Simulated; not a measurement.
# K2F6FeNa, r2SCAN +U: a self-consistent calculation at fixed positions

Program: an electronic-structure code (development build), plane waves with its own PAW datasets. The cell is a known structure type with other elements put in, at an estimated volume. It was generated, and needn't be a real material.

## Input

Lengths are in Å, energies in eV and positions fractional. Keys for the starting density, mixing and convergence are left out.

```yaml
crystal:
  lattice:
    - [0.0, 4.215665, 4.215665]
    - [4.215665, 0.0, 4.215665]
    - [4.215665, 4.215665, 0.0]
  atoms:
    - { symbol: K, position: [0.25, 0.25, 0.25] }
    - { symbol: K, position: [0.75, 0.75, 0.75] }
    - { symbol: F, position: [0.762, 0.238, 0.238] }
    - { symbol: F, position: [0.238, 0.762, 0.238] }
    - { symbol: F, position: [0.238, 0.762, 0.762] }
    - { symbol: F, position: [0.762, 0.238, 0.762] }
    - { symbol: F, position: [0.238, 0.238, 0.762] }
    - { symbol: F, position: [0.762, 0.762, 0.238] }
    - { symbol: Fe, position: [0.0, 0.0, 0.0] }
    - { symbol: Na, position: [0.5, 0.5, 0.5] }
kpoints:
  mp_grid: { grid: [4, 4, 4], shift: [0.0, 0.0, 0.0] }
magnetization:
  spin_polarized: true
  magnetic_field: -8.37
scf:
  occupations: { method: fermi_dirac }
hamiltonian:
  pseudopotentials: { kind: paw }
  xc: r2scan
  hubbard:
    projectors: all-electron-ortho-atomic
    sites: [{ species: Fe, l: d, u_eff: 5.27 }]
basis:
  ecutwfc: 500
```

## Result

- Free energy: -13928.4157 eV per cell, -1392.8416 eV per atom (its zero depends on the PAW datasets)
- Energy extrapolated to zero smearing: -13928.4157 eV per cell
- Valence electrons: 85
- k-points at the start of the run: 36 (the crystal's symmetry wasn't imposed)
- Spin: collinear
- Total spin moment of the cell: about -5.0 μB

Electrons near each atom are the smooth valence density's integral over a sphere (radii in Å: K 1.40, F 0.96, Fe 1.40, Na 1.40). The spheres may overlap, only waves up to 11 Å⁻¹ are summed, and the values aren't ionic charges. The spin moments are the program's own, from other spheres that don't overlap.

| Atom | Electrons | Spin moment, μB |
|---|---|---|
| K 1 | 7.80 | 0.00 |
| K 2 | 7.80 | 0.00 |
| F 3 | 6.74 | -0.07 |
| F 4 | 6.74 | -0.07 |
| F 5 | 6.74 | -0.07 |
| F 6 | 6.74 | -0.07 |
| F 7 | 6.74 | -0.07 |
| F 8 | 6.74 | -0.07 |
| Fe 9 | 15.35 | -4.21 |
| Na 10 | 8.59 | 0.00 |

Eigenvalues of the Hubbard occupation matrices (spin up; spin down):

- Fe 9 3d: 0.06 0.06 0.06 0.19 0.19; 0.99 0.99 0.99 0.99 0.99

Long-wave Fourier components of the smooth valence density, as its integral over the cell times exp(-iG·r), in electrons:

| h k l | d, Å | Re | Im |
|---|---|---|---|
| 0 0 1 | 4.868 | 8.50 | 0.00 |
| 0 1 0 | 4.868 | 8.50 | 0.00 |
| 1 0 0 | 4.868 | 8.50 | 0.00 |
| 1 1 1 | 4.868 | 8.50 | 0.00 |
| 0 1 1 | 4.216 | 20.1 | 0.00 |
| 1 0 1 | 4.216 | 20.1 | 0.00 |
| 1 1 0 | 4.216 | 20.1 | 0.00 |
| 0 1 -1 | 2.981 | 16.8 | 0.00 |
| 1 0 -1 | 2.981 | 16.8 | 0.00 |
| 1 1 2 | 2.981 | 16.8 | 0.00 |
| 1 2 1 | 2.981 | 16.8 | 0.00 |
| 1 -1 0 | 2.981 | 16.8 | 0.00 |
| 2 1 1 | 2.981 | 16.8 | 0.00 |
| 0 1 2 | 2.542 | 3.04 | 0.00 |

This state isn't known to be the ground state.
